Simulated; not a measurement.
# Ir4Sb4S4, PBE: a self-consistent calculation at fixed positions

Program: an electronic-structure code (development build), plane waves with its own PAW datasets. The cell is strained, with displaced atoms. It was generated, and needn't be a real material.

## Input

Lengths are in Å, energies in eV and positions fractional. Keys for the starting density, mixing and convergence are left out.

```yaml
crystal:
  lattice:
    - [6.261464, 0.021976, 0.015021]
    - [0.021976, 6.09707, -0.029619]
    - [0.015021, -0.029619, 6.155449]
  atoms:
    - { symbol: Ir, position: [0.987688, 0.256516, 0.003964] }
    - { symbol: Ir, position: [0.006773, 0.727574, 0.515407] }
    - { symbol: Ir, position: [0.51394, 0.254092, 0.499688] }
    - { symbol: Ir, position: [0.495233, 0.728889, 0.005765] }
    - { symbol: Sb, position: [0.379841, 0.629725, 0.379353] }
    - { symbol: Sb, position: [0.61889, 0.366932, 0.880208] }
    - { symbol: Sb, position: [0.121899, 0.622339, 0.879067] }
    - { symbol: Sb, position: [0.881164, 0.378845, 0.379431] }
    - { symbol: S, position: [0.62596, 0.874148, 0.622334] }
    - { symbol: S, position: [0.376189, 0.124227, 0.119001] }
    - { symbol: S, position: [0.87555, 0.860701, 0.1241] }
    - { symbol: S, position: [0.131467, 0.12633, 0.622115] }
kpoints:
  mp_grid: { grid: [3, 3, 3], shift: [0.0, 0.0, 0.5] }
magnetization:
  spin_polarized: false
scf:
  occupations: { method: fermi_dirac }
  lower_state_search: "off"
hamiltonian:
  pseudopotentials: { kind: paw }
  xc: pbe
basis:
  ecutwfc: 420
```

## Result

- Free energy: -77291.1036 eV per cell, -6440.9253 eV per atom (its zero depends on the PAW datasets)
- Energy extrapolated to zero smearing: -77291.1029 eV per cell
- Valence electrons: 152
- k-points at the start of the run: 14
- Spin: not polarised

Electrons near each atom are the smooth valence density's integral over a sphere (radii in Å: Ir 1.40, Sb 1.40, S 1.32). The spheres may overlap, only waves up to 11 Å⁻¹ are summed, and the values aren't ionic charges.

| Atom | Electrons |
|---|---|
| Ir 1 | 16.11 |
| Ir 2 | 16.20 |
| Ir 3 | 16.11 |
| Ir 4 | 16.15 |
| Sb 5 | 13.34 |
| Sb 6 | 13.41 |
| Sb 7 | 13.40 |
| Sb 8 | 13.42 |
| S 9 | 5.28 |
| S 10 | 5.27 |
| S 11 | 5.26 |
| S 12 | 5.25 |

Long-wave Fourier components of the smooth valence density, as its integral over the cell times exp(-iG·r), in electrons:

| h k l | d, Å | Re | Im |
|---|---|---|---|
| 1 0 0 | 6.261 | -0.22 | 1.03 |
| 0 0 1 | 6.155 | 0.11 | 0.50 |
| 0 1 0 | 6.097 | -27.6 | -0.12 |
| 1 0 1 | 4.400 | 0.10 | 1.24 |
| 1 1 0 | 4.384 | 15.7 | 0.36 |
| 1 0 -1 | 4.379 | -0.53 | -1.19 |
| 0 1 -1 | 4.353 | 0.19 | -0.75 |
| 1 -1 0 | 4.353 | -18.1 | -0.29 |
| 0 1 1 | 4.311 | -0.35 | -0.28 |
| 1 1 -1 | 3.577 | 14.2 | -25.5 |
| 1 -1 1 | 3.571 | 13.5 | 25.8 |
| 1 1 1 | 3.565 | -9.84 | -25.5 |
| 1 -1 -1 | 3.537 | -8.56 | 26.2 |
| 2 0 0 | 3.131 | 43.3 | -0.47 |

This state isn't known to be the ground state.
